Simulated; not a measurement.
# Se2Ru4, PBE: a self-consistent calculation at fixed positions

Program: an electronic-structure code (development build), plane waves with its own PAW datasets. The cell is a known structure type with other elements put in, at an estimated volume. It was generated, and needn't be a real material.

## Input

Lengths are in Å, energies in eV and positions fractional. Keys for the starting density, mixing and convergence are left out.

```yaml
crystal:
  lattice:
    - [0.0, 3.832354, 3.832354]
    - [3.832354, 0.0, 3.832354]
    - [3.832354, 3.832354, 0.0]
  atoms:
    - { symbol: Se, position: [0.0, 0.0, 0.0] }
    - { symbol: Se, position: [0.25, 0.25, 0.25] }
    - { symbol: Ru, position: [0.625, 0.625, 0.625] }
    - { symbol: Ru, position: [0.125, 0.625, 0.625] }
    - { symbol: Ru, position: [0.625, 0.625, 0.125] }
    - { symbol: Ru, position: [0.625, 0.125, 0.625] }
kpoints:
  mp_grid: { grid: [4, 4, 4], shift: [0.0, 0.0, 0.0] }
magnetization:
  spin_polarized: false
scf:
  occupations: { method: fermi_dirac, width: 0.0903 }
  lower_state_search: "off"
hamiltonian:
  pseudopotentials: { kind: paw }
  xc: pbe
basis:
  ecutwfc: 420
```

## Result

- Free energy: -34446.5423 eV per cell, -5741.0904 eV per atom (its zero depends on the PAW datasets)
- Energy extrapolated to zero smearing: -34446.3596 eV per cell
- Valence electrons: 96
- k-points at the start of the run: 8
- Spin: not polarised

Electrons near each atom are the smooth valence density's integral over a sphere (radii in Å: Se 1.40, Ru 1.40). The spheres may overlap, only waves up to 11 Å⁻¹ are summed, and the values aren't ionic charges.

| Atom | Electrons |
|---|---|
| Se 1 | 14.63 |
| Se 2 | 14.63 |
| Ru 3 | 14.92 |
| Ru 4 | 14.92 |
| Ru 5 | 14.92 |
| Ru 6 | 14.92 |

Long-wave Fourier components of the smooth valence density, as its integral over the cell times exp(-iG·r), in electrons:

| h k l | d, Å | Re | Im |
|---|---|---|---|
| 0 0 1 | 4.425 | -4.56 | 4.56 |
| 0 1 0 | 4.425 | -4.56 | 4.56 |
| 1 0 0 | 4.425 | -4.56 | 4.56 |
| 1 1 1 | 4.425 | -4.56 | -4.56 |
| 0 1 -1 | 2.710 | 20.1 | 0.00 |
| 1 0 -1 | 2.710 | 20.1 | 0.00 |
| 1 1 2 | 2.710 | 20.1 | 0.00 |
| 1 2 1 | 2.710 | 20.1 | 0.00 |
| 1 -1 0 | 2.710 | 20.1 | 0.00 |
| 2 1 1 | 2.710 | 20.1 | 0.00 |
| 0 1 2 | 2.311 | 19.0 | 19.0 |
| 0 2 1 | 2.311 | 19.0 | 19.0 |
| 1 0 2 | 2.311 | 19.0 | 19.0 |
| 1 1 -1 | 2.311 | 19.0 | -19.0 |

This state isn't known to be the ground state.
